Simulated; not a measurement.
# O6Sr4Cu2, r2SCAN: a self-consistent calculation at fixed positions

Program: an electronic-structure code (development build), plane waves with its own PAW datasets. The cell matches entry 1530992 of the Crystallography Open Database, at 0.977 times its volume per atom.

## Input

Lengths are in Å, energies in eV and positions fractional. Keys for the starting density, mixing and convergence are left out.

```yaml
crystal:
  lattice:
    - [-6.30859733, 1.94269058, 1.73794879]
    - [12.61719466, -3.88538117, 3.47589757]
    - [6.30859733, 1.94269058, -1.73794879]
  atoms:
    - { symbol: O, position: [0.0, 0.0, 0.0] }
    - { symbol: O, position: [0.0, 0.5, 0.0] }
    - { symbol: Sr, position: [0.5, 0.17605, 0.8521] }
    - { symbol: Sr, position: [0.5, 0.67605, 0.8521] }
    - { symbol: Sr, position: [0.5, 0.32395, 0.1479] }
    - { symbol: Sr, position: [0.5, 0.82395, 0.1479] }
    - { symbol: Cu, position: [0.5, 0.0, 0.5] }
    - { symbol: Cu, position: [0.5, 0.5, 0.5] }
    - { symbol: O, position: [0.5, 0.07735, 0.6547] }
    - { symbol: O, position: [0.5, 0.57735, 0.6547] }
    - { symbol: O, position: [0.5, 0.42265, 0.3453] }
    - { symbol: O, position: [0.5, 0.92265, 0.3453] }
kpoints:
  mp_grid: { grid: [7, 3, 5], shift: [0.0, 0.0, 0.5] }
magnetization:
  spin_polarized: true
scf:
  occupations: { method: cold, width: 0.2324 }
hamiltonian:
  pseudopotentials: { kind: paw }
  xc: r2scan
basis:
  ecutwfc: 500
```

## Result

- Free energy: -30906.4920 eV per cell, -2575.5410 eV per atom (its zero depends on the PAW datasets)
- Energy extrapolated to zero smearing: -30906.4915 eV per cell
- Valence electrons: 114
- k-points at the start of the run: 53
- Spin: collinear, with every site's spin moment under 0.01 μB

Electrons near each atom are the smooth valence density's integral over a sphere (radii in Å: O 0.95, Sr 1.40, Cu 1.40). The spheres may overlap, only waves up to 11 Å⁻¹ are summed, and the values aren't ionic charges.

| Atom | Electrons |
|---|---|
| O 1 | 5.72 |
| O 2 | 5.72 |
| Sr 3 | 8.14 |
| Sr 4 | 8.14 |
| Sr 5 | 8.14 |
| Sr 6 | 8.14 |
| Cu 7 | 19.16 |
| Cu 8 | 19.16 |
| O 9 | 5.68 |
| O 10 | 5.68 |
| O 11 | 5.68 |
| O 12 | 5.68 |

Long-wave Fourier components of the smooth valence density, as its integral over the cell times exp(-iG·r), in electrons:

| h k l | d, Å | Re | Im |
|---|---|---|---|
| 1 -2 -1 | 6.309 | 29.2 | 0.00 |
| 0 0 1 | 3.713 | -18.7 | 0.00 |
| 1 -2 0 | 3.713 | -18.7 | 0.00 |
| 1 0 -1 | 3.351 | 38.4 | 0.00 |
| 0 2 0 | 3.351 | 38.4 | 0.00 |
| 2 -4 -2 | 3.154 | 8.25 | 0.00 |
| 1 -2 -2 | 2.854 | -18.7 | 0.00 |
| 2 -4 -1 | 2.854 | -18.7 | 0.00 |
| 2 -2 -2 | 2.679 | 34.5 | 0.00 |
| 1 -4 -1 | 2.679 | 34.5 | 0.00 |
| 0 2 -1 | 2.591 | -50.5 | 0.00 |
| 1 0 0 | 2.591 | -50.5 | 0.00 |
| 1 0 -2 | 2.396 | -8.74 | 0.00 |
| 2 -2 -1 | 2.396 | -8.74 | 0.00 |

This state isn't known to be the ground state.
